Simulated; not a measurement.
# AuRuYbSi2, PBEsol: a self-consistent calculation at fixed positions

Program: an electronic-structure code (development build), plane waves with its own PAW datasets. The cell is a crystal's, with a point defect. It was generated, and needn't be a real material.

## Input

Lengths are in Å, energies in eV and positions fractional. Keys for the starting density, mixing and convergence are left out.

```yaml
crystal:
  lattice:
    - [0.011926, 4.14185, 0.005214]
    - [4.155946, 0.011926, -0.04066]
    - [2.131164, 2.070832, -4.846009]
  atoms:
    - { symbol: Au, position: [0.743102, 0.257223, 0.488189] }
    - { symbol: Ru, position: [0.27594, 0.750987, 0.49163] }
    - { symbol: Yb, position: [0.020573, 0.012148, 0.986013] }
    - { symbol: Si, position: [0.386215, 0.39581, 0.217973] }
    - { symbol: Si, position: [0.579626, 0.625171, 0.784108] }
kpoints:
  mp_grid: { grid: [5, 5, 4], shift: [0.5, 0.0, 0.0] }
magnetization:
  spin_polarized: false
scf:
  occupations: { method: gaussian, width: 0.044 }
  lower_state_search: "off"
hamiltonian:
  pseudopotentials: { kind: paw }
  xc: pbesol
basis:
  ecutwfc: 420
```

## Result

- Free energy: -33745.6362 eV per cell, -6749.1272 eV per atom (its zero depends on the PAW datasets)
- Energy extrapolated to zero smearing: -33745.6332 eV per cell
- Valence electrons: 67
- k-points at the start of the run: 51
- Spin: not polarised

Electrons near each atom are the smooth valence density's integral over a sphere (radii in Å: Au 1.40, Ru 1.40, Yb 1.40, Si 1.40). The spheres may overlap, only waves up to 11 Å⁻¹ are summed, and the values aren't ionic charges.

| Atom | Electrons |
|---|---|
| Au 1 | 18.17 |
| Ru 2 | 15.33 |
| Yb 3 | 22.10 |
| Si 4 | 4.03 |
| Si 5 | 3.96 |

Long-wave Fourier components of the smooth valence density, as its integral over the cell times exp(-iG·r), in electrons:

| h k l | d, Å | Re | Im |
|---|---|---|---|
| 0 0 1 | 4.828 | -7.28 | -0.07 |
| 0 1 1 | 3.844 | 15.8 | 2.70 |
| 1 0 0 | 3.810 | 12.9 | -0.35 |
| 1 0 1 | 3.803 | 18.8 | -3.27 |
| 0 1 0 | 3.790 | 15.2 | -3.45 |
| 1 1 1 | 2.942 | -2.72 | -1.53 |
| 1 -1 0 | 2.925 | -2.60 | 0.00 |
| 0 1 2 | 2.569 | 15.4 | -0.33 |
| 1 0 -1 | 2.545 | 16.2 | -5.08 |
| 1 0 2 | 2.538 | 12.8 | 2.35 |
| 1 1 2 | 2.526 | 32.5 | 0.46 |
| 0 1 -1 | 2.521 | 15.6 | -0.72 |
| 1 -1 -1 | 2.519 | 32.4 | -3.52 |
| 1 1 0 | 2.499 | 32.0 | -4.31 |

This state isn't known to be the ground state.
